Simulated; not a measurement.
# CdSnB2O6, r2SCAN: a self-consistent calculation at fixed positions

Program: an electronic-structure code (development build), plane waves with its own PAW datasets. The cell is a known structure type with other elements put in, at an estimated volume. It was generated, and needn't be a real material.

## Input

Lengths are in Å, energies in eV and positions fractional. Keys for the starting density, mixing and convergence are left out.

```yaml
crystal:
  lattice:
    - [4.895543, 0.0, 0.0]
    - [-2.447771, 4.239667, 0.0]
    - [0.0, -2.826441, 5.249832]
  atoms:
    - { symbol: Cd, position: [0.0, 0.0, 0.0] }
    - { symbol: Sn, position: [0.5, 0.0, 0.5] }
    - { symbol: B, position: [0.2444, 0.4888, 0.7332] }
    - { symbol: B, position: [0.7556, 0.5112, 0.2668] }
    - { symbol: O, position: [0.5253, 0.4751, 0.7359] }
    - { symbol: O, position: [0.2608, 0.7861, 0.7359] }
    - { symbol: O, position: [0.9498, 0.2106, 0.7359] }
    - { symbol: O, position: [0.4747, 0.5249, 0.2641] }
    - { symbol: O, position: [0.7392, 0.2139, 0.2641] }
    - { symbol: O, position: [0.0502, 0.7894, 0.2641] }
kpoints:
  mp_grid: { grid: [5, 5, 4], shift: [0.0, 0.0, 0.0] }
magnetization:
  spin_polarized: false
scf:
  occupations: { method: gaussian, width: 0.0201 }
  lower_state_search: "off"
hamiltonian:
  pseudopotentials: { kind: paw }
  xc: r2scan
basis:
  ecutwfc: 500
```

## Result

- Free energy: -18037.2732 eV per cell, -1803.7273 eV per atom (its zero depends on the PAW datasets)
- Energy extrapolated to zero smearing: -18037.2732 eV per cell
- Valence electrons: 76
- k-points at the start of the run: 51
- Spin: not polarised

Electrons near each atom are the smooth valence density's integral over a sphere (radii in Å: Cd 1.40, Sn 1.40, B 1.15, O 0.95). The spheres may overlap, only waves up to 11 Å⁻¹ are summed, and the values aren't ionic charges.

| Atom | Electrons |
|---|---|
| Cd 1 | 18.68 |
| Sn 2 | 12.40 |
| B 3 | 4.88 |
| B 4 | 4.88 |
| O 5 | 5.88 |
| O 6 | 5.88 |
| O 7 | 5.88 |
| O 8 | 5.88 |
| O 9 | 5.88 |
| O 10 | 5.88 |

Long-wave Fourier components of the smooth valence density, as its integral over the cell times exp(-iG·r), in electrons:

| h k l | d, Å | Re | Im |
|---|---|---|---|
| 0 0 1 | 5.250 | 2.68 | 0.00 |
| 0 1 -1 | 4.094 | 4.98 | 0.00 |
| 1 0 0 | 4.094 | 4.98 | 0.00 |
| 1 -1 0 | 4.094 | 4.98 | 0.00 |
| 0 1 0 | 3.733 | 16.3 | 0.00 |
| 1 0 -1 | 3.733 | 16.3 | 0.00 |
| 1 -1 1 | 3.733 | 16.3 | 0.00 |
| 0 1 -2 | 2.885 | 27.7 | 0.00 |
| 1 0 1 | 2.885 | 27.7 | 0.00 |
| 1 -1 -1 | 2.885 | 27.7 | 0.00 |
| 0 0 2 | 2.625 | -6.70 | 0.00 |
| 0 1 1 | 2.528 | 6.86 | 0.00 |
| 1 0 -2 | 2.528 | 6.86 | 0.00 |
| 1 -1 2 | 2.528 | 6.86 | 0.00 |

This state isn't known to be the ground state.
